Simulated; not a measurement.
# Mn2W2O8, PBE +U: a self-consistent calculation at fixed positions

Program: an electronic-structure code (development build), plane waves with its own PAW datasets. The cell is strained, with displaced atoms. It was generated, and needn't be a real material.

## Input

Lengths are in Å, energies in eV and positions fractional. Keys for the starting density, mixing and convergence are left out.

```yaml
crystal:
  lattice:
    - [4.673569, -0.008376, -0.020958]
    - [-0.00999, 5.603066, 0.005181]
    - [-0.117807, 0.004663, 4.90426]
  atoms:
    - { symbol: Mn, position: [0.503038, 0.68278, 0.248437], spin: 4.5 }
    - { symbol: Mn, position: [0.510492, 0.317871, 0.758545], spin: -4.5 }
    - { symbol: W, position: [0.982511, 0.178622, 0.245389], spin: 1.0 }
    - { symbol: W, position: [0.994158, 0.820818, 0.73673], spin: -1.0 }
    - { symbol: O, position: [0.191984, 0.108898, 0.94691], spin: 0.0 }
    - { symbol: O, position: [0.799933, 0.101644, 0.551567], spin: 0.0 }
    - { symbol: O, position: [0.781884, 0.884657, 0.06293], spin: 0.0 }
    - { symbol: O, position: [0.2123, 0.890596, 0.444616], spin: 0.0 }
    - { symbol: O, position: [0.243588, 0.378723, 0.393945], spin: 0.0 }
    - { symbol: O, position: [0.738875, 0.374791, 0.103663], spin: 0.0 }
    - { symbol: O, position: [0.74442, 0.625386, 0.593126], spin: 0.0 }
    - { symbol: O, position: [0.253905, 0.624199, 0.899089], spin: 0.0 }
kpoints:
  mp_grid: { grid: [4, 3, 4], shift: [0.5, 0.0, 0.5] }
magnetization:
  spin_polarized: true
scf:
  occupations: { method: fermi_dirac }
hamiltonian:
  pseudopotentials: { kind: paw }
  xc: pbe
  hubbard:
    projectors: all-electron-ortho-atomic
    sites:
      - { species: Mn, l: d, u_eff: 3.2 }
      - { species: W, l: d, u_eff: 3.88 }
basis:
  ecutwfc: 420
```

## Result

- Free energy: -33098.8103 eV per cell, -2758.2342 eV per atom (its zero depends on the PAW datasets)
- Energy extrapolated to zero smearing: -33098.8103 eV per cell
- Valence electrons: 106
- k-points at the start of the run: 24
- Spin: collinear
- Total spin moment of the cell: about 0.0 μB

Electrons near each atom are the smooth valence density's integral over a sphere (radii in Å: Mn 1.40, W 1.40, O 0.95). The spheres may overlap, only waves up to 11 Å⁻¹ are summed, and the values aren't ionic charges. The spin moments are the program's own, from other spheres that don't overlap.

| Atom | Electrons | Spin moment, μB |
|---|---|---|
| Mn 1 | 14.54 | 3.92 |
| Mn 2 | 14.28 | -4.01 |
| W 3 | 14.29 | -0.01 |
| W 4 | 13.99 | 0.04 |
| O 5 | 5.89 | -0.01 |
| O 6 | 5.95 | -0.01 |
| O 7 | 5.86 | 0.01 |
| O 8 | 5.89 | 0.00 |
| O 9 | 5.82 | 0.00 |
| O 10 | 5.94 | 0.00 |
| O 11 | 5.91 | -0.01 |
| O 12 | 5.82 | 0.00 |

Long-wave Fourier components of the smooth valence density, as its integral over the cell times exp(-iG·r), in electrons:

| h k l | d, Å | Re | Im |
|---|---|---|---|
| 0 1 0 | 5.603 | 0.17 | 0.53 |
| 0 0 1 | 4.904 | 0.06 | -0.96 |
| 1 0 0 | 4.672 | 0.71 | 2.57 |
| 0 1 1 | 3.693 | 0.61 | -1.59 |
| 0 1 -1 | 3.687 | -2.00 | -1.64 |
| 1 -1 0 | 3.594 | 20.2 | 1.14 |
| 1 1 0 | 3.582 | 21.8 | -0.36 |
| 1 0 -1 | 3.432 | -1.95 | -0.32 |
| 1 0 1 | 3.335 | -1.01 | 0.19 |
| 1 -1 -1 | 2.931 | -29.9 | 0.10 |
| 1 1 -1 | 2.921 | 29.5 | -0.63 |
| 1 -1 1 | 2.868 | 30.0 | 0.41 |
| 1 1 1 | 2.864 | -28.4 | 0.17 |
| 0 2 0 | 2.801 | -17.8 | 0.18 |

This state isn't known to be the ground state.
